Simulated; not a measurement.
# P2Ag2K4, PBE: a self-consistent calculation at fixed positions

Program: an electronic-structure code (development build), plane waves with its own PAW datasets. The cell is strained, with displaced atoms. It was generated, and needn't be a real material. It carries a charge of -1 e.

## Input

Lengths are in Å, energies in eV and positions fractional. Keys for the starting density, mixing and convergence are left out.

```yaml
crystal:
  lattice:
    - [4.989888, 3.818207, 0.010819]
    - [4.967577, -3.789752, -0.064654]
    - [0.032719, -0.058503, -6.029624]
  atoms:
    - { symbol: P, position: [0.216664, 0.762905, 0.759395] }
    - { symbol: P, position: [0.760156, 0.251009, 0.245959] }
    - { symbol: Ag, position: [0.48417, 0.499777, 0.006217] }
    - { symbol: Ag, position: [0.531331, 0.488716, 0.486246] }
    - { symbol: K, position: [0.700844, 0.94372, 0.747597] }
    - { symbol: K, position: [0.325581, 0.016525, 0.215082] }
    - { symbol: K, position: [0.953568, 0.686642, 0.286586] }
    - { symbol: K, position: [0.06467, 0.300496, 0.761121] }
kpoints:
  mp_grid: { grid: [3, 3, 3], shift: [0.5, 0.5, 0.5] }
magnetization:
  spin_polarized: false
scf:
  occupations: { method: methfessel_paxton, width: 0.0236 }
  lower_state_search: "off"
hamiltonian:
  pseudopotentials: { kind: paw }
  xc: pbe
total_charge: -1
basis:
  ecutwfc: 420
```

## Result

- Free energy: -22838.2323 eV per cell, -2854.7790 eV per atom (its zero depends on the PAW datasets)
- Energy extrapolated to zero smearing: -22838.2320 eV per cell
- Valence electrons: 85
- k-points at the start of the run: 14
- Spin: not polarised

Electrons near each atom are the smooth valence density's integral over a sphere (radii in Å: P 1.39, Ag 1.40, K 1.40). The spheres may overlap, only waves up to 11 Å⁻¹ are summed, and the values aren't ionic charges.

| Atom | Electrons |
|---|---|
| P 1 | 4.40 |
| P 2 | 4.57 |
| Ag 3 | 18.16 |
| Ag 4 | 18.15 |
| K 5 | 7.89 |
| K 6 | 7.88 |
| K 7 | 7.89 |
| K 8 | 7.89 |

Long-wave Fourier components of the smooth valence density, as the integral over the cell of the density times exp(-iG·r), in electrons:

| h k l | d, Å | Re | Im |
|---|---|---|---|
| 1 0 0 | 6.062 | -24.2 | 1.37 |
| 0 0 1 | 6.029 | 0.73 | -1.74 |
| 0 1 0 | 6.027 | -24.5 | 0.38 |
| 1 1 0 | 4.978 | 22.5 | -0.38 |
| 0 1 1 | 4.311 | 4.16 | 1.61 |
| 1 0 -1 | 4.294 | -0.96 | -9.79 |
| 1 0 1 | 4.255 | -2.70 | -3.41 |
| 0 1 -1 | 4.216 | -0.89 | -3.21 |
| 1 1 1 | 3.859 | -1.04 | -1.80 |
| 1 1 -1 | 3.818 | 1.53 | 3.33 |
| 1 -1 0 | 3.803 | 20.9 | -2.68 |
| 1 -1 -1 | 3.246 | 20.1 | 3.59 |
| 1 -1 1 | 3.188 | -19.8 | 6.75 |
| 2 1 0 | 3.049 | -38.0 | 2.49 |

This state isn't known to be the ground state.
